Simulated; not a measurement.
# Ca2Ni2Ga4, PBE0: a self-consistent calculation at fixed positions

Program: an electronic-structure code (development build), plane waves with its own PAW datasets. The cell is strained, with displaced atoms. It was generated, and needn't be a real material.

## Input

Lengths are in Å, energies in eV and positions fractional. Keys for the starting density, mixing and convergence are left out.

```yaml
crystal:
  lattice:
    - [4.010824, -0.068421, 0.116965]
    - [2.092788, -5.396878, 0.038662]
    - [-0.200597, -0.026618, -7.172964]
  atoms:
    - { symbol: Ca, position: [0.448142, 0.09221, 0.243567] }
    - { symbol: Ca, position: [0.547847, 0.883919, 0.734893] }
    - { symbol: Ni, position: [0.297839, 0.459913, 0.760384] }
    - { symbol: Ni, position: [0.787075, 0.517657, 0.236622] }
    - { symbol: Ga, position: [0.122201, 0.670127, 0.444043] }
    - { symbol: Ga, position: [0.864822, 0.297569, 0.969077] }
    - { symbol: Ga, position: [0.845401, 0.303015, 0.570406] }
    - { symbol: Ga, position: [0.163351, 0.678363, 0.0908] }
kpoints:
  mp_grid: { grid: [3, 2, 2], shift: [0, 0, 0] }
magnetization:
  spin_polarized: false
scf:
  occupations: { method: fermi_dirac }
hamiltonian:
  pseudopotentials: { kind: paw }
  xc: pbe0
basis:
  ecutwfc: 420
```

## Result

The hybrid ran on the mesh above. Its free energy and density were then corrected to a 5×4×3 mesh, by adding the change that a PBE run showed between the two meshes.

- Free energy: -30448.2652 eV per cell, -3806.0332 eV per atom (its zero depends on the PAW datasets)
- Valence electrons: 108
- k-points at the start of the run: 8
- Spin: not polarised

Electrons near each atom are the smooth valence density's integral over a sphere (radii in Å: Ca 1.40, Ni 1.38, Ga 1.40). The spheres may overlap, only waves up to 11 Å⁻¹ are summed, and the values aren't ionic charges.

| Atom | Electrons |
|---|---|
| Ca 1 | 8.47 |
| Ca 2 | 8.40 |
| Ni 3 | 17.67 |
| Ni 4 | 17.91 |
| Ga 5 | 12.06 |
| Ga 6 | 12.04 |
| Ga 7 | 11.92 |
| Ga 8 | 12.06 |

Long-wave Fourier components of the smooth valence density, as its integral over the cell times exp(-iG·r), in electrons:

| h k l | d, Å | Re | Im |
|---|---|---|---|
| 0 0 1 | 7.164 | 1.85 | -3.20 |
| 0 1 0 | 5.360 | -37.2 | -2.75 |
| 0 1 1 | 4.310 | 10.1 | -0.47 |
| 0 1 -1 | 4.274 | -13.2 | -4.19 |
| 1 1 0 | 3.793 | 2.86 | 1.29 |
| 1 0 0 | 3.710 | 11.5 | 0.38 |
| 0 0 2 | 3.582 | -14.7 | -8.88 |
| 1 1 -1 | 3.425 | 13.2 | -8.72 |
| 1 0 -1 | 3.373 | -13.2 | 8.48 |
| 1 1 1 | 3.284 | -9.69 | 2.75 |
| 1 0 1 | 3.222 | 11.7 | -9.72 |
| 0 1 2 | 2.990 | 8.63 | -1.18 |
| 0 1 -2 | 2.966 | 8.44 | -4.13 |
| 1 2 0 | 2.712 | -30.3 | -7.57 |

This state isn't known to be the ground state.
